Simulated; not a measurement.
# Au2La2Mg4, r2SCAN: a self-consistent calculation at fixed positions

Program: an electronic-structure code (development build), plane waves with its own PAW datasets. The cell is strained, with displaced atoms. It was generated, and needn't be a real material.

## Input

Lengths are in Å, energies in eV and positions fractional. Keys for the starting density, mixing and convergence are left out.

```yaml
crystal:
  lattice:
    - [4.564455, -0.008464, -0.004734]
    - [2.292167, -5.387807, -0.007612]
    - [0.00848, -0.008001, -8.205224]
  atoms:
    - { symbol: Au, position: [0.766016, 0.443584, 0.738651] }
    - { symbol: Au, position: [0.241669, 0.51718, 0.251488] }
    - { symbol: La, position: [0.049325, 0.885342, 0.750612] }
    - { symbol: La, position: [0.934466, 0.124802, 0.250654] }
    - { symbol: Mg, position: [0.338775, 0.284125, 0.94531] }
    - { symbol: Mg, position: [0.643145, 0.714205, 0.442257] }
    - { symbol: Mg, position: [0.63148, 0.704177, 0.063708] }
    - { symbol: Mg, position: [0.351244, 0.290967, 0.547053] }
kpoints:
  mp_grid: { grid: [4, 4, 3], shift: [0.5, 0.0, 0.0] }
magnetization:
  spin_polarized: false
scf:
  occupations: { method: fermi_dirac }
  lower_state_search: "off"
hamiltonian:
  pseudopotentials: { kind: paw }
  xc: r2scan
basis:
  ecutwfc: 500
```

## Result

- Free energy: -46566.3032 eV per cell, -5820.7879 eV per atom (its zero depends on the PAW datasets)
- Energy extrapolated to zero smearing: -46566.2222 eV per cell
- Valence electrons: 100
- k-points at the start of the run: 24
- Spin: not polarised

Electrons near each atom are the smooth valence density's integral over a sphere (radii in Å: Au 1.40, La 1.40, Mg 1.40). The spheres may overlap, only waves up to 11 Å⁻¹ are summed, and the values aren't ionic charges.

| Atom | Electrons |
|---|---|
| Au 1 | 17.90 |
| Au 2 | 17.94 |
| La 3 | 8.14 |
| La 4 | 8.15 |
| Mg 5 | 8.91 |
| Mg 6 | 8.91 |
| Mg 7 | 8.89 |
| Mg 8 | 8.96 |

Long-wave Fourier components of the smooth valence density, as its integral over the cell times exp(-iG·r), in electrons:

| h k l | d, Å | Re | Im |
|---|---|---|---|
| 0 0 1 | 8.205 | -1.71 | -1.14 |
| 0 1 0 | 5.383 | -28.7 | -4.38 |
| 0 1 1 | 4.505 | 9.96 | 1.76 |
| 0 1 -1 | 4.497 | -7.80 | -1.35 |
| 1 1 0 | 4.208 | -4.19 | -0.66 |
| 1 0 0 | 4.197 | -5.91 | -0.57 |
| 0 0 2 | 4.103 | -16.6 | -1.52 |
| 1 1 1 | 3.748 | 14.8 | 2.27 |
| 1 1 -1 | 3.740 | -14.7 | -2.93 |
| 1 0 1 | 3.738 | -15.2 | 0.37 |
| 1 0 -1 | 3.735 | 15.4 | -3.42 |
| 0 1 2 | 3.266 | 12.5 | 3.99 |
| 0 1 -2 | 3.260 | 11.9 | 0.07 |
| 1 1 2 | 2.942 | -26.4 | -1.97 |

This state isn't known to be the ground state.
